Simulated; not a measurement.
# Ho2S6Yb2, PBE: a self-consistent calculation at fixed positions

Program: an electronic-structure code (development build), plane waves with its own PAW datasets. The cell is a known structure type with other elements put in, at an estimated volume. It was generated, and needn't be a real material.

## Input

Lengths are in Å, energies in eV and positions fractional. Keys for the starting density, mixing and convergence are left out.

```yaml
crystal:
  lattice:
    - [3.85837466, 0.0, 0.0]
    - [1.92918683, -6.21941546, 0.0]
    - [0.0, 0.0, -9.43504457]
  atoms:
    - { symbol: Ho, position: [0.74759, 0.50482, 0.75] }
    - { symbol: Ho, position: [0.25241, 0.49518, 0.25] }
    - { symbol: S, position: [0.0831, 0.8338, 0.75] }
    - { symbol: S, position: [0.9169, 0.1662, 0.25] }
    - { symbol: Yb, position: [0.0, 0.0, 0.0] }
    - { symbol: Yb, position: [0.0, 0.0, 0.5] }
    - { symbol: S, position: [0.35719, 0.28562, 0.9393] }
    - { symbol: S, position: [0.64281, 0.71438, 0.4393] }
    - { symbol: S, position: [0.64281, 0.71438, 0.0607] }
    - { symbol: S, position: [0.35719, 0.28562, 0.5607] }
kpoints:
  mp_grid: { grid: [5, 3, 2], shift: [0.0, 0.5, 0.5] }
magnetization:
  spin_polarized: true
scf:
  occupations: { method: fermi_dirac }
hamiltonian:
  pseudopotentials: { kind: paw }
  xc: pbe
basis:
  ecutwfc: 420
```

## Result

- Free energy: -55658.6264 eV per cell, -5565.8626 eV per atom (its zero depends on the PAW datasets)
- Energy extrapolated to zero smearing: -55658.3956 eV per cell
- Valence electrons: 126
- k-points at the start of the run: 8
- Spin: collinear
- Total spin moment of the cell: about 6.6 μB

Electrons near each atom are the smooth valence density's integral over a sphere (radii in Å: Ho 1.40, S 1.32, Yb 1.40). The spheres may overlap, only waves up to 11 Å⁻¹ are summed, and the values aren't ionic charges. The spin moments are the program's own, from other spheres that don't overlap.

| Atom | Electrons | Spin moment, μB |
|---|---|---|
| Ho 1 | 18.67 | 3.75 |
| Ho 2 | 18.67 | 3.75 |
| S 3 | 5.43 | -0.01 |
| S 4 | 5.43 | -0.01 |
| Yb 5 | 22.12 | -0.43 |
| Yb 6 | 22.12 | -0.43 |
| S 7 | 5.34 | -0.02 |
| S 8 | 5.34 | -0.02 |
| S 9 | 5.34 | -0.02 |
| S 10 | 5.34 | -0.02 |

Long-wave Fourier components of the smooth valence density, as its integral over the cell times exp(-iG·r), in electrons:

| h k l | d, Å | Re | Im |
|---|---|---|---|
| 0 1 0 | 6.219 | 6.83 | 0.00 |
| 0 1 1 | 5.193 | -2.41 | 0.00 |
| 0 1 -1 | 5.193 | 2.41 | 0.00 |
| 0 0 2 | 4.718 | 10.0 | 0.00 |
| 0 1 2 | 3.759 | 61.3 | 0.00 |
| 0 1 -2 | 3.759 | 61.3 | 0.00 |
| 1 0 0 | 3.685 | 33.1 | 0.00 |
| 1 1 0 | 3.685 | 33.1 | 0.00 |
| 1 0 1 | 3.433 | -22.0 | 0.00 |
| 1 0 -1 | 3.433 | 22.0 | 0.00 |
| 1 1 1 | 3.433 | 22.0 | 0.00 |
| 1 1 -1 | 3.433 | -22.0 | 0.00 |
| 0 2 0 | 3.110 | 47.9 | 0.00 |
| 0 2 1 | 2.953 | -4.57 | 0.00 |

This state isn't known to be the ground state. An open f shell has many self-consistent states, and a run often ends in a higher one.
